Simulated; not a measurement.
# La2Co2AlC, r2SCAN: a self-consistent calculation at fixed positions

Program: an electronic-structure code (development build), plane waves with its own PAW datasets. The cell matches entry 7713548 of the Crystallography Open Database, at 0.977 times its volume per atom.

## Input

Lengths are in Å, energies in eV and positions fractional. Keys for the starting density, mixing and convergence are left out.

```yaml
crystal:
  lattice:
    - [-2.075789, 3.03428, 4.510168]
    - [4.151577, 0.0, 0.0]
    - [2.075789, 3.03428, -4.510168]
  atoms:
    - { symbol: La, position: [0.18923, 0.68923, 0.81077] }
    - { symbol: La, position: [0.81077, 0.31077, 0.18923] }
    - { symbol: Co, position: [0.29332, 0.0, 0.29332] }
    - { symbol: Co, position: [0.70668, 0.0, 0.70668] }
    - { symbol: Al, position: [0.5, 0.5, 0.5] }
    - { symbol: C, position: [0.0, 0.0, 0.0] }
kpoints:
  mp_grid: { grid: [4, 5, 4], shift: [0.5, 0.0, 0.5] }
magnetization:
  spin_polarized: false
scf:
  occupations: { method: fermi_dirac }
  lower_state_search: "off"
hamiltonian:
  pseudopotentials: { kind: paw }
  xc: r2scan
basis:
  ecutwfc: 500
```

## Result

- Free energy: -23586.4120 eV per cell, -3931.0687 eV per atom (its zero depends on the PAW datasets)
- Energy extrapolated to zero smearing: -23586.3529 eV per cell
- Valence electrons: 63
- k-points at the start of the run: 26
- Spin: not polarised

Electrons near each atom are the smooth valence density's integral over a sphere (radii in Å: La 1.40, Co 1.39, Al 1.40, C 1.06). The spheres may overlap, only waves up to 11 Å⁻¹ are summed, and the values aren't ionic charges.

| Atom | Electrons |
|---|---|
| La 1 | 8.27 |
| La 2 | 8.27 |
| Co 3 | 17.25 |
| Co 4 | 17.25 |
| Al 5 | 2.32 |
| C 6 | 4.01 |

Long-wave Fourier components of the smooth valence density, as its integral over the cell times exp(-iG·r), in electrons:

| h k l | d, Å | Re | Im |
|---|---|---|---|
| 0 0 1 | 5.035 | -1.10 | 0.00 |
| 1 0 0 | 5.035 | -1.10 | 0.00 |
| 1 0 -1 | 4.510 | 24.8 | 0.00 |
| 0 1 0 | 3.771 | 25.7 | 0.00 |
| 1 -1 -1 | 3.771 | 25.7 | 0.00 |
| 0 1 1 | 3.426 | -13.6 | 0.00 |
| 1 -1 0 | 3.426 | -13.6 | 0.00 |
| 1 0 1 | 3.034 | -10.7 | 0.00 |
| 0 1 -1 | 2.728 | 0.88 | 0.00 |
| 1 1 0 | 2.728 | 0.88 | 0.00 |
| 1 -1 -2 | 2.728 | 0.88 | 0.00 |
| 2 -1 -1 | 2.728 | 0.88 | 0.00 |
| 1 0 -2 | 2.694 | -10.5 | 0.00 |
| 2 0 -1 | 2.694 | -10.5 | 0.00 |

This state isn't known to be the ground state.
